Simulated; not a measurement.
# Hf2V4, r2SCAN: a self-consistent calculation at fixed positions

Program: an electronic-structure code (development build), plane waves with its own PAW datasets. The cell is a slab in vacuum. It was generated, and needn't be a real material.

## Input

Lengths are in Å, energies in eV and positions fractional. Keys for the starting density, mixing and convergence are left out.

```yaml
crystal:
  lattice:
    - [5.196184, 0.0, 0.0]
    - [-2.531081, -8.484361, 0.0]
    - [0.0, 0.0, 18.55709558]
  atoms:
    - { symbol: Hf, position: [0.943591, 0.085111, 0.45804582] }
    - { symbol: Hf, position: [0.126133, 0.421034, 0.50118471] }
    - { symbol: V, position: [0.422433, 0.004656, 0.54195418] }
    - { symbol: V, position: [0.523861, 0.261202, 0.46702707] }
    - { symbol: V, position: [0.501558, 0.766206, 0.48501917] }
    - { symbol: V, position: [0.010152, 0.757717, 0.47004599] }
kpoints:
  mp_grid: { grid: [4, 2, 1], shift: [0.0, 0.5, 0.0] }
magnetization:
  spin_polarized: false
scf:
  occupations: { method: fermi_dirac, width: 0.0253 }
  lower_state_search: "off"
hamiltonian:
  pseudopotentials: { kind: paw }
  xc: r2scan
efield:
  axis: 3
  dipole_correction: true
basis:
  ecutwfc: 500
```

## Result

- Free energy: -43117.3627 eV per cell, -7186.2271 eV per atom (its zero depends on the PAW datasets)
- Energy extrapolated to zero smearing: -43117.3355 eV per cell
- Valence electrons: 104
- k-points at the start of the run: 4
- Spin: not polarised

Electrons near each atom are the smooth valence density's integral over a sphere (radii in Å: Hf 1.40, V 1.40). The spheres may overlap, only waves up to 11 Å⁻¹ are summed, and the values aren't ionic charges.

| Atom | Electrons |
|---|---|
| Hf 1 | 23.74 |
| Hf 2 | 23.68 |
| V 3 | 11.85 |
| V 4 | 11.82 |
| V 5 | 11.89 |
| V 6 | 11.77 |

Long-wave Fourier components of the smooth valence density, as its integral over the cell times exp(-iG·r), in electrons:

| h k l | d, Å | Re | Im |
|---|---|---|---|
| 0 0 1 | 18.557 | -101 | -9.40 |
| 0 0 2 | 9.278 | 91.5 | 17.6 |
| 0 1 0 | 8.484 | 12.6 | -12.3 |
| 0 1 1 | 7.716 | -13.5 | 9.25 |
| 0 1 -1 | 7.716 | -9.27 | 14.2 |
| 0 1 2 | 6.261 | 11.9 | -5.57 |
| 0 1 -2 | 6.261 | 4.04 | -14.9 |
| 0 0 3 | 6.186 | -78.0 | -23.8 |
| 0 1 3 | 4.998 | -7.95 | 1.68 |
| 0 1 -3 | 4.998 | 2.21 | 14.4 |
| 1 0 0 | 4.979 | 15.7 | -12.0 |
| 1 -1 0 | 4.957 | -3.57 | 22.0 |
| 1 0 1 | 4.809 | -11.9 | 5.66 |
| 1 0 -1 | 4.809 | -18.6 | 18.3 |

This state isn't known to be the ground state.
